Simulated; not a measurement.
# Si2Ag2Sr, r2SCAN: a self-consistent calculation at fixed positions

Program: an electronic-structure code (development build), plane waves with its own PAW datasets. The cell is strained, with displaced atoms. It was generated, and needn't be a real material.

## Input

Lengths are in Å, energies in eV and positions fractional. Keys for the starting density, mixing and convergence are left out.

```yaml
crystal:
  lattice:
    - [0.150445, 4.163683, 0.038245]
    - [4.305019, 0.150445, 0.046281]
    - [2.172364, 2.111309, -5.078959]
  atoms:
    - { symbol: Si, position: [0.379525, 0.366409, 0.225079] }
    - { symbol: Si, position: [0.621053, 0.618325, 0.789397] }
    - { symbol: Ag, position: [0.758264, 0.265477, 0.497564] }
    - { symbol: Ag, position: [0.252284, 0.758402, 0.486442] }
    - { symbol: Sr, position: [0.026459, 0.004704, 0.991405] }
kpoints:
  mp_grid: { grid: [5, 5, 4], shift: [0.0, 0.0, 0.0] }
magnetization:
  spin_polarized: false
scf:
  occupations: { method: fermi_dirac, width: 0.0139 }
  lower_state_search: "off"
hamiltonian:
  pseudopotentials: { kind: paw }
  xc: r2scan
basis:
  ecutwfc: 500
```

## Result

- Free energy: -20042.1808 eV per cell, -4008.4362 eV per atom (its zero depends on the PAW datasets)
- Energy extrapolated to zero smearing: -20042.1800 eV per cell
- Valence electrons: 56
- k-points at the start of the run: 51
- Spin: not polarised

Electrons near each atom are the smooth valence density's integral over a sphere (radii in Å: Si 1.40, Ag 1.40, Sr 1.40). The spheres may overlap, only waves up to 11 Å⁻¹ are summed, and the values aren't ionic charges.

| Atom | Electrons |
|---|---|
| Si 1 | 3.67 |
| Si 2 | 3.56 |
| Ag 3 | 18.33 |
| Ag 4 | 18.33 |
| Sr 5 | 8.16 |

Long-wave Fourier components of the smooth valence density, as its integral over the cell times exp(-iG·r), in electrons:

| h k l | d, Å | Re | Im |
|---|---|---|---|
| 0 0 1 | 5.120 | -24.1 | -1.29 |
| 0 1 0 | 3.991 | 2.69 | -0.27 |
| 0 1 1 | 3.933 | 4.49 | 0.10 |
| 1 0 0 | 3.873 | 3.70 | -1.01 |
| 1 0 1 | 3.828 | 1.27 | -0.56 |
| 1 1 1 | 3.098 | -18.6 | 0.83 |
| 1 -1 0 | 2.887 | -18.3 | -1.72 |
| 0 1 -1 | 2.700 | 4.51 | -0.23 |
| 1 1 0 | 2.684 | 26.9 | -3.27 |
| 1 0 -1 | 2.660 | 4.92 | -0.86 |
| 0 1 2 | 2.646 | 2.25 | 0.24 |
| 1 1 2 | 2.619 | 26.8 | -0.53 |
| 1 0 2 | 2.616 | 6.31 | -0.13 |
| 0 0 2 | 2.560 | 24.5 | 2.72 |

This state isn't known to be the ground state.
